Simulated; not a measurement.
# O3TiPr, r2SCAN +U: a self-consistent calculation at fixed positions

Program: an electronic-structure code (development build), plane waves with its own PAW datasets. The cell is a known structure type with other elements put in, at an estimated volume. It was generated, and needn't be a real material.

## Input

Lengths are in Å, energies in eV and positions fractional. Keys for the starting density, mixing and convergence are left out.

```yaml
crystal:
  lattice:
    - [3.867854, 0.0, 0.0]
    - [0.0, 3.867854, 0.0]
    - [0.0, 0.0, 3.867854]
  atoms:
    - { symbol: O, position: [0.5, 0.5, 0.0] }
    - { symbol: O, position: [0.0, 0.5, 0.5] }
    - { symbol: O, position: [0.5, 0.0, 0.5] }
    - { symbol: Ti, position: [0.5, 0.5, 0.5] }
    - { symbol: Pr, position: [0.0, 0.0, 0.0] }
kpoints:
  mp_grid: { grid: [5, 5, 5], shift: [0.0, 0.0, 0.0] }
magnetization:
  spin_polarized: false
scf:
  occupations: { method: fermi_dirac }
hamiltonian:
  pseudopotentials: { kind: paw }
  xc: r2scan
  hubbard:
    projectors: all-electron-ortho-atomic
    sites:
      - { species: Pr, l: f, u_eff: 2.61 }
      - { species: Ti, l: d, u_eff: 6.88 }
basis:
  ecutwfc: 500
```

## Result

- Free energy: -11159.8298 eV per cell, -2231.9660 eV per atom (its zero depends on the PAW datasets)
- Energy extrapolated to zero smearing: -11159.7907 eV per cell
- Valence electrons: 43
- k-points at the start of the run: 63 (the crystal's symmetry wasn't imposed)
- Spin: not polarised

Electrons near each atom are the smooth valence density's integral over a sphere (radii in Å: O 0.95, Ti 1.40, Pr 1.40). The spheres may overlap, only waves up to 11 Å⁻¹ are summed, and the values aren't ionic charges.

| Atom | Electrons |
|---|---|
| O 1 | 5.84 |
| O 2 | 5.86 |
| O 3 | 5.84 |
| Ti 4 | 12.25 |
| Pr 5 | 10.36 |

Eigenvalues of the Hubbard occupation matrices (for one spin):

- Ti 4 3d: 0.11 0.11 0.23 0.24 0.40
- Pr 5 4f: 0.01 0.01 0.02 0.02 0.02 0.16 0.99

Long-wave Fourier components of the smooth valence density, as its integral over the cell times exp(-iG·r), in electrons:

| h k l | d, Å | Re | Im |
|---|---|---|---|
| 0 0 1 | 3.868 | -6.07 | 0.00 |
| 0 1 0 | 3.868 | -6.07 | 0.00 |
| 1 0 0 | 3.868 | -6.13 | 0.00 |
| 0 1 1 | 2.735 | 7.23 | 0.00 |
| 0 1 -1 | 2.735 | 7.26 | 0.00 |
| 1 0 1 | 2.735 | 7.29 | 0.00 |
| 1 0 -1 | 2.735 | 7.26 | 0.00 |
| 1 1 0 | 2.735 | 7.29 | 0.00 |
| 1 -1 0 | 2.735 | 7.26 | 0.00 |
| 1 1 1 | 2.233 | 8.56 | 0.00 |
| 1 1 -1 | 2.233 | 8.52 | 0.00 |
| 1 -1 1 | 2.233 | 8.52 | 0.00 |
| 1 -1 -1 | 2.233 | 8.54 | 0.00 |
| 0 0 2 | 1.934 | 15.5 | 0.00 |

This state isn't known to be the ground state.
